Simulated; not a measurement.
# TlBiS4Al2, r2SCAN: a self-consistent calculation at fixed positions

Program: an electronic-structure code (development build), plane waves with its own PAW datasets. The cell is a crystal's, with a point defect. It was generated, and needn't be a real material.

## Input

Lengths are in Å, energies in eV and positions fractional. Keys for the starting density, mixing and convergence are left out.

```yaml
crystal:
  lattice:
    - [-0.084813, 0.08585, 6.145774]
    - [3.916123, -3.98105, 2.96319]
    - [4.037251, 4.017365, -3.07222]
  atoms:
    - { symbol: Tl, position: [0.254413, 0.00403, 0.99964] }
    - { symbol: Bi, position: [0.75627, 0.991814, 0.004195] }
    - { symbol: S, position: [0.663339, 0.505204, 0.836267] }
    - { symbol: S, position: [0.167121, 0.163372, 0.501175] }
    - { symbol: S, position: [0.328826, 0.493548, 0.151238] }
    - { symbol: S, position: [0.828185, 0.833721, 0.500937] }
    - { symbol: Al, position: [0.74957, 0.500171, 0.49598] }
    - { symbol: Al, position: [0.241774, 0.498747, 0.491375] }
kpoints:
  mp_grid: { grid: [4, 3, 3], shift: [0.0, 0.0, 0.5] }
magnetization:
  spin_polarized: false
scf:
  occupations: { method: fermi_dirac }
  lower_state_search: "off"
hamiltonian:
  pseudopotentials: { kind: paw }
  xc: r2scan
total_charge: -1
basis:
  ecutwfc: 500
```

## Result

- Free energy: -28571.1007 eV per cell, -3571.3876 eV per atom (its zero depends on the PAW datasets)
- Energy extrapolated to zero smearing: -28571.0640 eV per cell
- Valence electrons: 59
- k-points at the start of the run: 19
- Spin: not polarised

Electrons near each atom are the smooth valence density's integral over a sphere (radii in Å: Tl 1.40, Bi 1.40, S 1.32, Al 1.40). The spheres may overlap, only waves up to 11 Å⁻¹ are summed, and the values aren't ionic charges.

| Atom | Electrons |
|---|---|
| Tl 1 | 11.29 |
| Bi 2 | 12.79 |
| S 3 | 5.27 |
| S 4 | 5.32 |
| S 5 | 5.28 |
| S 6 | 5.32 |
| Al 7 | 2.00 |
| Al 8 | 1.98 |

Long-wave Fourier components of the smooth valence density, as its integral over the cell times exp(-iG·r), in electrons:

| h k l | d, Å | Re | Im |
|---|---|---|---|
| 0 0 1 | 5.695 | 15.0 | -0.16 |
| 0 1 0 | 5.641 | 14.6 | 0.35 |
| 1 0 0 | 4.957 | 0.14 | 1.47 |
| 1 0 -1 | 4.927 | -0.47 | 1.38 |
| 1 1 -1 | 4.826 | -0.74 | 1.70 |
| 1 1 0 | 4.797 | -1.11 | 1.52 |
| 0 1 -1 | 4.041 | 13.4 | 0.55 |
| 0 1 1 | 3.975 | 12.9 | -0.06 |
| 1 -1 0 | 3.150 | 9.57 | 1.04 |
| 1 0 1 | 3.133 | -8.19 | 0.53 |
| 1 -1 -1 | 3.127 | -7.64 | 0.95 |
| 1 0 -2 | 3.111 | 8.06 | 0.74 |
| 1 1 -2 | 3.100 | -9.43 | 1.10 |
| 1 1 1 | 3.077 | 8.19 | 1.39 |

This state isn't known to be the ground state.
